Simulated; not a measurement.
# B4COCl6Br, PBEsol: a self-consistent calculation at fixed positions

Program: an electronic-structure code (development build), plane waves with its own PAW datasets. The cell is a crystal's, with a point defect. It was generated, and needn't be a real material.

## Input

Lengths are in Å, energies in eV and positions fractional. Keys for the starting density, mixing and convergence are left out.

```yaml
crystal:
  lattice:
    - [6.090216, 3.541489, 2.692062]
    - [-6.117428, 3.479071, 2.831509]
    - [-0.067662, -6.95292, 2.675687]
  atoms:
    - { symbol: B, position: [0.300644, 0.297636, 0.29833] }
    - { symbol: B, position: [0.322292, 0.317892, 0.071439] }
    - { symbol: B, position: [0.064141, 0.31793, 0.322262] }
    - { symbol: B, position: [0.320313, 0.07391, 0.326486] }
    - { symbol: C, position: [0.507788, 0.506161, 0.50643] }
    - { symbol: O, position: [0.647806, 0.641693, 0.650591] }
    - { symbol: Cl, position: [0.117758, 0.119768, 0.801829] }
    - { symbol: Cl, position: [0.796969, 0.115354, 0.113344] }
    - { symbol: Cl, position: [0.119776, 0.801362, 0.121042] }
    - { symbol: Cl, position: [0.538803, 0.537749, 0.08397] }
    - { symbol: Cl, position: [0.079062, 0.534515, 0.535294] }
    - { symbol: Cl, position: [0.542025, 0.076973, 0.534489] }
    - { symbol: Br, position: [0.909513, 0.39236, 0.863158] }
kpoints:
  mp_grid: { grid: [3, 3, 3], shift: [0.5, 0.5, 0.5] }
magnetization:
  spin_polarized: false
scf:
  occupations: { method: fermi_dirac, width: 0.1195 }
  lower_state_search: "off"
hamiltonian:
  pseudopotentials: { kind: paw }
  xc: pbesol
basis:
  ecutwfc: 420
```

## Result

- Free energy: -10520.9023 eV per cell, -809.3002 eV per atom (its zero depends on the PAW datasets)
- Energy extrapolated to zero smearing: -10520.7903 eV per cell
- Valence electrons: 71
- k-points at the start of the run: 14
- Spin: not polarised

Electrons near each atom are the smooth valence density's integral over a sphere (radii in Å: B 1.15, C 1.06, O 0.95, Cl 1.28, Br 1.40). The spheres may overlap, only waves up to 11 Å⁻¹ are summed, and the values aren't ionic charges.

| Atom | Electrons |
|---|---|
| B 1 | 3.11 |
| B 2 | 2.76 |
| B 3 | 2.70 |
| B 4 | 2.74 |
| C 5 | 4.77 |
| O 6 | 5.93 |
| Cl 7 | 6.21 |
| Cl 8 | 6.20 |
| Cl 9 | 6.18 |
| Cl 10 | 6.19 |
| Cl 11 | 6.21 |
| Cl 12 | 6.21 |
| Br 13 | 5.90 |

Long-wave Fourier components of the smooth valence density, as its integral over the cell times exp(-iG·r), in electrons:

| h k l | d, Å | Re | Im |
|---|---|---|---|
| 0 1 0 | 6.550 | -7.64 | -9.58 |
| 1 0 0 | 6.446 | 1.82 | -2.20 |
| 0 0 1 | 6.401 | 0.80 | -1.53 |
| 1 -1 0 | 6.102 | 3.48 | 0.63 |
| 1 0 -1 | 6.083 | 14.5 | -1.77 |
| 0 1 -1 | 6.028 | 3.63 | 1.20 |
| 1 -1 -1 | 4.472 | 5.33 | -0.51 |
| 1 1 -1 | 4.443 | 3.11 | 2.53 |
| 1 -1 1 | 4.364 | 4.17 | 1.24 |
| 1 1 0 | 3.838 | 0.55 | -4.62 |
| 0 1 1 | 3.837 | 2.02 | -4.78 |
| 1 0 1 | 3.782 | 2.14 | 3.60 |
| 1 -2 0 | 3.621 | -12.9 | -4.02 |
| 0 2 -1 | 3.598 | -12.2 | 3.22 |

This state isn't known to be the ground state.
